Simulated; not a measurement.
# Ir4Sn5Sm2, PBE: a self-consistent calculation at fixed positions

Program: an electronic-structure code (development build), plane waves with its own PAW datasets. The cell is disordered. It was generated, and needn't be a real material.

## Input

Lengths are in Å, energies in eV and positions fractional. Keys for the starting density, mixing and convergence are left out.

```yaml
crystal:
  lattice:
    - [7.463707, 0.167487, 0.965786]
    - [-0.287995, 5.642521, 1.310263]
    - [-0.279751, -0.008449, 5.93832]
  atoms:
    - { symbol: Ir, position: [0.186671, 0.07896, 0.049477] }
    - { symbol: Sn, position: [0.276959, 0.74237, 0.418727] }
    - { symbol: Ir, position: [0.972625, 0.381742, 0.788745] }
    - { symbol: Sm, position: [0.834861, 0.921371, 0.362688] }
    - { symbol: Sm, position: [0.283537, 0.608256, 0.946644] }
    - { symbol: Sn, position: [0.108171, 0.302544, 0.390317] }
    - { symbol: Sn, position: [0.50498, 0.195019, 0.186686] }
    - { symbol: Sn, position: [0.374971, 0.0963, 0.635548] }
    - { symbol: Sn, position: [0.586164, 0.485469, 0.464563] }
    - { symbol: Ir, position: [0.681106, 0.613826, 0.866228] }
    - { symbol: Ir, position: [0.693136, 0.086912, 0.817071] }
kpoints:
  mp_grid: { grid: [3, 3, 3], shift: [0.5, 0.0, 0.0] }
magnetization:
  spin_polarized: false
scf:
  occupations: { method: fermi_dirac, width: 0.063 }
  lower_state_search: "off"
hamiltonian:
  pseudopotentials: { kind: paw }
  xc: pbe
basis:
  ecutwfc: 420
```

## Result

- Free energy: -94339.4712 eV per cell, -8576.3156 eV per atom (its zero depends on the PAW datasets)
- Energy extrapolated to zero smearing: -94339.0768 eV per cell
- Valence electrons: 170
- k-points at the start of the run: 14
- Spin: not polarised

Electrons near each atom are the smooth valence density's integral over a sphere (radii in Å: Ir 1.40, Sn 1.40, Sm 1.40). The spheres may overlap, only waves up to 11 Å⁻¹ are summed, and the values aren't ionic charges.

| Atom | Electrons |
|---|---|
| Ir 1 | 16.04 |
| Sn 2 | 12.49 |
| Ir 3 | 15.83 |
| Sm 4 | 13.69 |
| Sm 5 | 13.86 |
| Sn 6 | 12.50 |
| Sn 7 | 12.54 |
| Sn 8 | 12.61 |
| Sn 9 | 12.44 |
| Ir 10 | 15.77 |
| Ir 11 | 15.86 |

Long-wave Fourier components of the smooth valence density, as its integral over the cell times exp(-iG·r), in electrons:

| h k l | d, Å | Re | Im |
|---|---|---|---|
| 1 0 0 | 7.502 | -11.0 | -7.07 |
| 0 0 1 | 5.770 | 3.06 | 10.5 |
| 0 1 0 | 5.648 | 2.46 | -18.4 |
| 1 0 1 | 4.770 | -16.3 | -2.24 |
| 0 1 1 | 4.591 | 2.74 | -15.4 |
| 1 -1 0 | 4.551 | 1.59 | 3.87 |
| 1 1 0 | 4.474 | -3.67 | -7.77 |
| 1 0 -1 | 4.400 | 18.1 | -0.52 |
| 1 1 1 | 4.010 | 12.4 | -14.5 |
| 1 -1 -1 | 3.829 | 3.79 | 17.8 |
| 2 0 0 | 3.751 | -21.4 | -13.8 |
| 0 1 -1 | 3.643 | -1.15 | 9.19 |
| 1 -1 1 | 3.363 | -8.01 | -18.1 |
| 2 0 1 | 3.272 | -13.8 | -16.7 |

This state isn't known to be the ground state.
